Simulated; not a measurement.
# Sn, PBE: a self-consistent calculation at fixed positions

Program: an electronic-structure code (development build), plane waves with its own PAW datasets. The system is an isolated atom, molecule or cluster in a periodic box.

## Input

Lengths are in Å, energies in eV and positions fractional. Keys for the starting density, mixing and convergence are left out.

```yaml
crystal:
  lattice:
    - [9.290099, 0.0, 0.0]
    - [0.0, 5.766472, 0.0]
    - [0.0, 0.0, 8.211599]
  atoms:
    - { symbol: Sn, position: [0.63597, 0.92953, 0.609315] }
kpoints:
  mp_grid: { grid: [1, 1, 1], shift: [0.0, 0.0, 0.0] }
magnetization:
  spin_polarized: false
scf:
  occupations: { method: fermi_dirac }
  lower_state_search: "off"
hamiltonian:
  pseudopotentials: { kind: paw }
  xc: pbe
basis:
  ecutwfc: 420
```

## Result

- Free energy: -6020.7268 eV per cell, -6020.7268 eV per atom (its zero depends on the PAW datasets)
- Energy extrapolated to zero smearing: -6020.5568 eV per cell
- Valence electrons: 14
- k-points at the start of the run: 1
- Spin: not polarised

Electrons near each atom are the smooth valence density's integral over a sphere (radii in Å: Sn 1.40). The spheres may overlap, only waves up to 11 Å⁻¹ are summed, and the values aren't ionic charges.

| Atom | Electrons |
|---|---|
| Sn 1 | 11.95 |

Long-wave Fourier components of the smooth valence density, as its integral over the cell times exp(-iG·r), in electrons:

| h k l | d, Å | Re | Im |
|---|---|---|---|
| 1 0 0 | 9.290 | -8.48 | 9.74 |
| 0 0 1 | 8.212 | -9.79 | 8.03 |
| 1 0 1 | 6.153 | 0.35 | -11.8 |
| 1 0 -1 | 6.153 | 11.6 | -1.97 |
| 0 1 0 | 5.766 | 10.7 | 5.07 |
| 1 1 0 | 4.899 | -10.2 | 4.43 |
| 1 -1 0 | 4.899 | -2.99 | 10.7 |
| 0 1 1 | 4.719 | -10.6 | 2.63 |
| 0 1 -1 | 4.719 | -4.65 | -9.85 |
| 2 0 0 | 4.645 | -1.45 | -10.5 |
| 1 1 1 | 4.207 | 4.67 | -9.14 |
| 1 1 -1 | 4.207 | 9.88 | 2.79 |
| 1 -1 1 | 4.207 | -4.12 | -9.41 |
| 1 -1 -1 | 4.207 | 8.42 | -5.89 |

This state isn't known to be the ground state.
